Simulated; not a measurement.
# Ni4Pr2, PBE: a self-consistent calculation at fixed positions

Program: an electronic-structure code (development build), plane waves with its own PAW datasets. The cell matches entry 1521762 of the Crystallography Open Database, at 1.012 times its volume per atom.

## Input

Lengths are in Å, energies in eV and positions fractional. Keys for the starting density, mixing and convergence are left out.

```yaml
crystal:
  lattice:
    - [0.0, 3.64985242, 3.64985242]
    - [3.64985242, 0.0, 3.64985242]
    - [3.64985242, 3.64985242, 0.0]
  atoms:
    - { symbol: Ni, position: [0.625, 0.625, 0.625] }
    - { symbol: Ni, position: [0.125, 0.625, 0.625] }
    - { symbol: Ni, position: [0.625, 0.625, 0.125] }
    - { symbol: Ni, position: [0.625, 0.125, 0.625] }
    - { symbol: Pr, position: [0.0, 0.0, 0.0] }
    - { symbol: Pr, position: [0.25, 0.25, 0.25] }
kpoints:
  mp_grid: { grid: [4, 4, 4], shift: [0.0, 0.0, 0.0] }
magnetization:
  spin_polarized: true
scf:
  occupations: { method: fermi_dirac }
hamiltonian:
  pseudopotentials: { kind: paw }
  xc: pbe
basis:
  ecutwfc: 420
```

## Result

- Free energy: -37230.3342 eV per cell, -6205.0557 eV per atom (its zero depends on the PAW datasets)
- Energy extrapolated to zero smearing: -37230.0986 eV per cell
- Valence electrons: 98
- k-points at the start of the run: 8
- Spin: collinear
- Total spin moment of the cell: about 4.2 μB

Electrons near each atom are the smooth valence density's integral over a sphere (radii in Å: Ni 1.38, Pr 1.40). The spheres may overlap, only waves up to 11 Å⁻¹ are summed, and the values aren't ionic charges. The spin moments are the program's own, from other spheres that don't overlap.

| Atom | Electrons | Spin moment, μB |
|---|---|---|
| Ni 1 | 17.70 | -0.10 |
| Ni 2 | 17.70 | -0.10 |
| Ni 3 | 17.70 | -0.10 |
| Ni 4 | 17.70 | -0.10 |
| Pr 5 | 10.66 | 2.07 |
| Pr 6 | 10.66 | 2.07 |

Long-wave Fourier components of the smooth valence density, as its integral over the cell times exp(-iG·r), in electrons:

| h k l | d, Å | Re | Im |
|---|---|---|---|
| 0 0 1 | 4.215 | -13.7 | 13.7 |
| 0 1 0 | 4.215 | -13.7 | 13.7 |
| 1 0 0 | 4.215 | -13.7 | 13.7 |
| 1 1 1 | 4.215 | -13.7 | -13.7 |
| 0 1 -1 | 2.581 | 8.74 | 0.00 |
| 1 0 -1 | 2.581 | 8.74 | 0.00 |
| 1 1 2 | 2.581 | 8.74 | 0.00 |
| 1 -1 0 | 2.581 | 8.74 | 0.00 |
| 1 2 1 | 2.581 | 8.74 | 0.00 |
| 2 1 1 | 2.581 | 8.74 | 0.00 |
| 0 1 2 | 2.201 | 19.1 | 19.1 |
| 0 2 1 | 2.201 | 19.1 | 19.1 |
| 1 0 2 | 2.201 | 19.1 | 19.1 |
| 1 1 -1 | 2.201 | 19.1 | -19.1 |

This state isn't known to be the ground state. An open f shell has many self-consistent states, and a run often ends in a higher one.
